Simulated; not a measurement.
# Bi2Co2I2S4, r2SCAN: a self-consistent calculation at fixed positions

Program: an electronic-structure code (development build), plane waves with its own PAW datasets. The cell is a known structure type with other elements put in, at an estimated volume. It was generated, and needn't be a real material.

## Input

Lengths are in Å, energies in eV and positions fractional. Keys for the starting density, mixing and convergence are left out.

```yaml
crystal:
  lattice:
    - [0.0, 3.981734, 0.0]
    - [6.48694, -1.990867, 0.0]
    - [0.148698, 0.0, -9.680591]
  atoms:
    - { symbol: Bi, position: [0.28679, 0.57358, 0.31286] }
    - { symbol: Bi, position: [0.71321, 0.42642, 0.68714] }
    - { symbol: Co, position: [0.0, 0.0, 0.5], spin: 3.0 }
    - { symbol: Co, position: [0.0, 0.0, 0.0], spin: -3.0 }
    - { symbol: I, position: [0.36088, 0.72176, 0.9234] }
    - { symbol: I, position: [0.63912, 0.27824, 0.0766] }
    - { symbol: S, position: [0.92128, 0.84256, 0.25835] }
    - { symbol: S, position: [0.07872, 0.15744, 0.74165] }
    - { symbol: S, position: [0.35803, 0.71606, 0.55798] }
    - { symbol: S, position: [0.64197, 0.28394, 0.44202] }
kpoints:
  mp_grid: { grid: [5, 3, 2], shift: [0.0, 0.5, 0.0] }
magnetization:
  spin_polarized: true
scf:
  occupations: { method: fermi_dirac }
hamiltonian:
  pseudopotentials: { kind: paw }
  xc: r2scan
basis:
  ecutwfc: 500
```

## Result

- Free energy: -53767.5608 eV per cell, -5376.7561 eV per atom (its zero depends on the PAW datasets)
- Energy extrapolated to zero smearing: -53767.5585 eV per cell
- Valence electrons: 122
- k-points at the start of the run: 16
- Spin: collinear
- Total spin moment of the cell: about 0.0 μB

Electrons near each atom are the smooth valence density's integral over a sphere (radii in Å: Bi 1.40, Co 1.39, I 1.40, S 1.32). The spheres may overlap, only waves up to 11 Å⁻¹ are summed, and the values aren't ionic charges. The spin moments are the program's own, from other spheres that don't overlap.

| Atom | Electrons | Spin moment, μB |
|---|---|---|
| Bi 1 | 12.66 | 0.00 |
| Bi 2 | 12.66 | 0.00 |
| Co 3 | 15.78 | 2.57 |
| Co 4 | 15.90 | -2.53 |
| I 5 | 15.13 | -0.09 |
| I 6 | 15.13 | -0.09 |
| S 7 | 5.30 | 0.01 |
| S 8 | 5.30 | 0.01 |
| S 9 | 5.29 | 0.06 |
| S 10 | 5.29 | 0.06 |

Long-wave Fourier components of the smooth valence density, as its integral over the cell times exp(-iG·r), in electrons:

| h k l | d, Å | Re | Im |
|---|---|---|---|
| 0 0 1 | 9.681 | 6.82 | 0.00 |
| 0 1 0 | 6.486 | 6.84 | 0.00 |
| 0 1 1 | 5.427 | 6.60 | 0.00 |
| 0 1 -1 | 5.351 | 3.96 | 0.00 |
| 0 0 2 | 4.840 | 27.1 | 0.00 |
| 0 1 2 | 3.908 | 10.5 | 0.00 |
| 0 1 -2 | 3.851 | 53.8 | 0.00 |
| 1 0 0 | 3.807 | 9.36 | 0.00 |
| 1 -1 0 | 3.807 | 9.36 | 0.00 |
| 1 0 1 | 3.548 | -11.1 | 0.00 |
| 1 -1 -1 | 3.548 | -11.1 | 0.00 |
| 1 0 -1 | 3.537 | -4.67 | 0.00 |
| 1 -1 1 | 3.537 | -4.67 | 0.00 |
| 0 2 0 | 3.243 | 7.96 | 0.00 |

This state isn't known to be the ground state.
